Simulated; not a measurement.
# Ge4As2O10, PBE: a self-consistent calculation at fixed positions

Program: an electronic-structure code (development build), plane waves with its own PAW datasets. The cell is a known structure type with other elements put in, then strained and with its atoms displaced. It was generated, and needn't be a real material.

## Input

Lengths are in Å, energies in eV and positions fractional. Keys for the starting density, mixing and convergence are left out.

```yaml
crystal:
  lattice:
    - [6.000631, 0.022663, -0.068172]
    - [1.60271, 6.587669, 0.003847]
    - [-0.30268, -1.412074, 5.402137]
  atoms:
    - { symbol: Ge, position: [0.768537, 0.504847, 0.404215] }
    - { symbol: Ge, position: [0.264235, 0.503389, 0.604013] }
    - { symbol: Ge, position: [0.260484, 0.186924, 0.04809] }
    - { symbol: Ge, position: [0.754336, 0.8158, 0.984617] }
    - { symbol: As, position: [0.759716, 0.266025, 0.853691] }
    - { symbol: As, position: [0.266592, 0.711824, 0.147622] }
    - { symbol: O, position: [0.023919, 0.161262, 0.790677] }
    - { symbol: O, position: [0.969128, 0.853189, 0.263933] }
    - { symbol: O, position: [0.603153, 0.116941, 0.918773] }
    - { symbol: O, position: [0.380874, 0.870926, 0.049697] }
    - { symbol: O, position: [0.608968, 0.346297, 0.602251] }
    - { symbol: O, position: [0.403534, 0.661701, 0.413375] }
    - { symbol: O, position: [0.257746, 0.488774, 0.932619] }
    - { symbol: O, position: [0.731906, 0.505859, 0.069532] }
    - { symbol: O, position: [0.109305, 0.297608, 0.334956] }
    - { symbol: O, position: [0.888898, 0.728836, 0.667123] }
kpoints:
  mp_grid: { grid: [3, 3, 4], shift: [0.0, 0.0, 0.5] }
magnetization:
  spin_polarized: false
scf:
  occupations: { method: fermi_dirac }
  lower_state_search: "off"
hamiltonian:
  pseudopotentials: { kind: paw }
  xc: pbe
basis:
  ecutwfc: 420
```

## Result

- Free energy: -32554.4986 eV per cell, -2034.6562 eV per atom (its zero depends on the PAW datasets)
- Energy extrapolated to zero smearing: -32554.4415 eV per cell
- Valence electrons: 146
- k-points at the start of the run: 18
- Spin: not polarised

Electrons near each atom are the smooth valence density's integral over a sphere (radii in Å: Ge 1.40, As 1.40, O 0.95). The spheres may overlap, only waves up to 11 Å⁻¹ are summed, and the values aren't ionic charges.

| Atom | Electrons |
|---|---|
| Ge 1 | 13.16 |
| Ge 2 | 13.24 |
| Ge 3 | 13.45 |
| Ge 4 | 13.18 |
| As 5 | 16.99 |
| As 6 | 16.52 |
| O 7 | 5.88 |
| O 8 | 5.61 |
| O 9 | 5.85 |
| O 10 | 5.87 |
| O 11 | 5.77 |
| O 12 | 5.79 |
| O 13 | 5.86 |
| O 14 | 5.82 |
| O 15 | 5.69 |
| O 16 | 5.61 |

Long-wave Fourier components of the smooth valence density, as its integral over the cell times exp(-iG·r), in electrons:

| h k l | d, Å | Re | Im |
|---|---|---|---|
| 0 1 0 | 6.373 | -24.9 | 0.50 |
| 1 0 0 | 5.825 | 0.68 | 0.23 |
| 0 0 1 | 5.403 | 25.4 | -0.70 |
| 1 1 0 | 4.902 | 7.63 | 0.81 |
| 0 1 -1 | 4.747 | 6.10 | -2.64 |
| 1 1 -1 | 4.046 | 8.03 | -4.00 |
| 1 0 -1 | 3.970 | 10.0 | -0.17 |
| 1 0 1 | 3.953 | -20.7 | -1.33 |
| 1 -1 0 | 3.877 | -0.03 | 3.38 |
| 0 1 1 | 3.692 | 46.8 | -1.08 |
| 1 -1 1 | 3.398 | -10.9 | 0.05 |
| 1 1 1 | 3.321 | -26.0 | 3.03 |
| 0 2 0 | 3.187 | -18.8 | -1.22 |
| 1 2 0 | 3.116 | -24.4 | 2.29 |

This state isn't known to be the ground state.
